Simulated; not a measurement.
# PdRb2Al6, a composed functional: a self-consistent calculation at fixed positions

Program: an electronic-structure code (development build), plane waves with its own PAW datasets. The cell is a known structure type with other elements put in, at an estimated volume. It was generated, and needn't be a real material.

## Input

Lengths are in Å, energies in eV and positions fractional. Keys for the starting density, mixing and convergence are left out.

```yaml
crystal:
  lattice:
    - [0.0, 4.335227, 4.335227]
    - [4.335227, 0.0, 4.335227]
    - [4.335227, 4.335227, 0.0]
  atoms:
    - { symbol: Pd, position: [0.0, 0.0, 0.0] }
    - { symbol: Rb, position: [0.25, 0.25, 0.25] }
    - { symbol: Rb, position: [0.75, 0.75, 0.75] }
    - { symbol: Al, position: [0.75, 0.25, 0.25] }
    - { symbol: Al, position: [0.25, 0.75, 0.25] }
    - { symbol: Al, position: [0.25, 0.75, 0.75] }
    - { symbol: Al, position: [0.75, 0.25, 0.75] }
    - { symbol: Al, position: [0.25, 0.25, 0.75] }
    - { symbol: Al, position: [0.75, 0.75, 0.25] }
kpoints:
  mp_grid: { grid: [4, 4, 4], shift: [0.0, 0.0, 0.0] }
magnetization:
  spin_polarized: false
scf:
  occupations: { method: cold, width: 0.0516 }
  lower_state_search: "off"
hamiltonian:
  pseudopotentials: { kind: paw }
  xc: { exchange: { b88: 0.65, rpbe: 0.35 }, correlation: pbe }
basis:
  ecutwfc: 420
```

## Result

- Free energy: -16776.1943 eV per cell, -1864.0216 eV per atom (its zero depends on the PAW datasets)
- Energy extrapolated to zero smearing: -16776.1942 eV per cell
- Valence electrons: 54
- k-points at the start of the run: 8
- Spin: not polarised

Electrons near each atom are the smooth valence density's integral over a sphere (radii in Å: Pd 1.40, Rb 1.40, Al 1.40). The spheres may overlap, only waves up to 11 Å⁻¹ are summed, and the values aren't ionic charges.

| Atom | Electrons |
|---|---|
| Pd 1 | 18.48 |
| Rb 2 | 7.76 |
| Rb 3 | 7.76 |
| Al 4 | 2.35 |
| Al 5 | 2.35 |
| Al 6 | 2.35 |
| Al 7 | 2.35 |
| Al 8 | 2.35 |
| Al 9 | 2.35 |

Long-wave Fourier components of the smooth valence density, as its integral over the cell times exp(-iG·r), in electrons:

| h k l | d, Å | Re | Im |
|---|---|---|---|
| 0 0 1 | 5.006 | 15.2 | 0.00 |
| 0 1 0 | 5.006 | 15.2 | 0.00 |
| 1 0 0 | 5.006 | 15.2 | 0.00 |
| 1 1 1 | 5.006 | 15.2 | 0.00 |
| 0 1 1 | 4.335 | 5.26 | 0.00 |
| 1 0 1 | 4.335 | 5.26 | 0.00 |
| 1 1 0 | 4.335 | 5.26 | 0.00 |
| 0 1 -1 | 3.066 | 19.3 | 0.00 |
| 1 0 -1 | 3.066 | 19.3 | 0.00 |
| 1 1 2 | 3.066 | 19.3 | 0.00 |
| 1 2 1 | 3.066 | 19.3 | 0.00 |
| 1 -1 0 | 3.066 | 19.3 | 0.00 |
| 2 1 1 | 3.066 | 19.3 | 0.00 |
| 0 1 2 | 2.614 | 10.2 | 0.00 |

This state isn't known to be the ground state.
